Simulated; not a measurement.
# Zr2Ga2Ni4, a composed functional: a self-consistent calculation at fixed positions

Program: an electronic-structure code (development build), plane waves with its own PAW datasets. The cell is strained, with displaced atoms. It was generated, and needn't be a real material.

## Input

Lengths are in Å, energies in eV and positions fractional. Keys for the starting density, mixing and convergence are left out.

```yaml
crystal:
  lattice:
    - [-3.062319, -0.063061, 3.077862]
    - [2.959393, -0.057911, 2.974936]
    - [0.00515, 6.198058, -0.120972]
  atoms:
    - { symbol: Zr, position: [0.990602, 0.990173, 0.465016] }
    - { symbol: Zr, position: [0.531173, 0.473966, 0.996022] }
    - { symbol: Ga, position: [0.979096, 0.966078, 0.013682] }
    - { symbol: Ga, position: [0.498037, 0.583389, 0.456146] }
    - { symbol: Ni, position: [0.01849, 0.493143, 0.194366] }
    - { symbol: Ni, position: [0.439574, 0.004307, 0.751679] }
    - { symbol: Ni, position: [0.010834, 0.536718, 0.758945] }
    - { symbol: Ni, position: [0.522351, 0.969699, 0.235892] }
kpoints:
  mp_grid: { grid: [4, 4, 3], shift: [0.0, 0.0, 0.5] }
magnetization:
  spin_polarized: false
scf:
  occupations: { method: gaussian, width: 0.0127 }
  lower_state_search: "off"
hamiltonian:
  pseudopotentials: { kind: paw }
  xc:
    exchange: { pbe: { weight: 1.0, kappa: 0.644, mu: 0.163 } }
    correlation: { pbe: { weight: 1.0, beta: 0.0462 } }
basis:
  ecutwfc: 420
```

## Result

- Free energy: -39111.8352 eV per cell, -4888.9794 eV per atom (its zero depends on the PAW datasets)
- Energy extrapolated to zero smearing: -39111.8350 eV per cell
- Valence electrons: 122
- k-points at the start of the run: 26
- Spin: not polarised

Electrons near each atom are the smooth valence density's integral over a sphere (radii in Å: Zr 1.40, Ga 1.40, Ni 1.38). The spheres may overlap, only waves up to 11 Å⁻¹ are summed, and the values aren't ionic charges.

| Atom | Electrons |
|---|---|
| Zr 1 | 10.22 |
| Zr 2 | 10.43 |
| Ga 3 | 12.54 |
| Ga 4 | 12.41 |
| Ni 5 | 18.09 |
| Ni 6 | 17.77 |
| Ni 7 | 17.72 |
| Ni 8 | 18.18 |

Long-wave Fourier components of the smooth valence density, as the integral over the cell of the density times exp(-iG·r), in electrons:

| h k l | d, Å | Re | Im |
|---|---|---|---|
| 0 0 1 | 6.194 | 9.00 | -5.08 |
| 1 0 0 | 4.340 | 1.17 | -3.09 |
| 0 1 0 | 4.195 | 1.39 | 12.2 |
| 1 0 -1 | 3.604 | 2.77 | -0.01 |
| 0 1 -1 | 3.518 | -1.21 | -3.66 |
| 1 0 1 | 3.507 | 16.9 | 3.77 |
| 0 1 1 | 3.431 | 0.70 | -4.34 |
| 0 0 2 | 3.097 | -23.1 | -3.31 |
| 1 1 0 | 3.023 | -24.8 | -1.24 |
| 1 -1 0 | 3.010 | -24.0 | 0.77 |
| 1 1 -1 | 2.760 | -5.56 | 9.88 |
| 1 -1 -1 | 2.708 | -19.6 | -1.61 |
| 1 -1 1 | 2.706 | 9.51 | -9.98 |
| 1 1 1 | 2.676 | -5.16 | 3.38 |

This state isn't known to be the ground state. Spin polarisation was switched off, and a magnetic state may lie much lower.
